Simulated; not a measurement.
# Cl6Ce2Ti, r2SCAN: a self-consistent calculation at fixed positions

Program: an electronic-structure code (development build), plane waves with its own PAW datasets. The cell is a known structure type with other elements put in, at an estimated volume. It was generated, and needn't be a real material.

## Input

Lengths are in Å, energies in eV and positions fractional. Keys for the starting density, mixing and convergence are left out.

```yaml
crystal:
  lattice:
    - [0.0, 4.896384, 4.896384]
    - [4.896384, 0.0, 4.896384]
    - [4.896384, 4.896384, 0.0]
  atoms:
    - { symbol: Cl, position: [0.76, 0.24, 0.24] }
    - { symbol: Cl, position: [0.24, 0.76, 0.24] }
    - { symbol: Cl, position: [0.24, 0.76, 0.76] }
    - { symbol: Cl, position: [0.76, 0.24, 0.76] }
    - { symbol: Cl, position: [0.24, 0.24, 0.76] }
    - { symbol: Cl, position: [0.76, 0.76, 0.24] }
    - { symbol: Ce, position: [0.25, 0.25, 0.25] }
    - { symbol: Ce, position: [0.75, 0.75, 0.75] }
    - { symbol: Ti, position: [0.0, 0.0, 0.0] }
kpoints:
  mp_grid: { grid: [3, 3, 3], shift: [0.0, 0.0, 0.0] }
magnetization:
  spin_polarized: false
scf:
  occupations: { method: fermi_dirac, width: 0.019 }
  lower_state_search: standard
hamiltonian:
  pseudopotentials: { kind: paw }
  xc: r2scan
basis:
  ecutwfc: 500
```

## Result

- Free energy: -22199.5369 eV per cell, -2466.6152 eV per atom (its zero depends on the PAW datasets)
- Energy extrapolated to zero smearing: -22199.5109 eV per cell
- Valence electrons: 78
- k-points at the start of the run: 14 (the crystal's symmetry wasn't imposed)
- Spin: not polarised

Electrons near each atom are the smooth valence density's integral over a sphere (radii in Å: Cl 1.28, Ce 1.40, Ti 1.40). The spheres may overlap, only waves up to 11 Å⁻¹ are summed, and the values aren't ionic charges.

| Atom | Electrons |
|---|---|
| Cl 1 | 6.28 |
| Cl 2 | 6.28 |
| Cl 3 | 6.28 |
| Cl 4 | 6.28 |
| Cl 5 | 6.28 |
| Cl 6 | 6.28 |
| Ce 7 | 9.21 |
| Ce 8 | 9.21 |
| Ti 9 | 11.31 |

Long-wave Fourier components of the smooth valence density, as its integral over the cell times exp(-iG·r), in electrons:

| h k l | d, Å | Re | Im |
|---|---|---|---|
| 0 0 1 | 5.654 | 12.3 | 0.00 |
| 0 1 0 | 5.654 | 12.3 | 0.00 |
| 1 0 0 | 5.654 | 12.3 | 0.00 |
| 1 1 1 | 5.654 | 12.3 | 0.00 |
| 0 1 1 | 4.896 | 4.95 | 0.00 |
| 1 0 1 | 4.896 | 4.95 | 0.00 |
| 1 1 0 | 4.896 | 4.95 | 0.00 |
| 1 2 1 | 3.462 | 11.2 | 0.00 |
| 2 1 1 | 3.462 | 11.2 | 0.00 |
| 0 1 -1 | 3.462 | 11.2 | 0.00 |
| 1 0 -1 | 3.462 | 11.2 | 0.00 |
| 1 1 2 | 3.462 | 11.2 | 0.00 |
| 1 -1 0 | 3.462 | 11.2 | 0.00 |
| 0 1 2 | 2.953 | 6.78 | 0.00 |

This state isn't known to be the ground state.
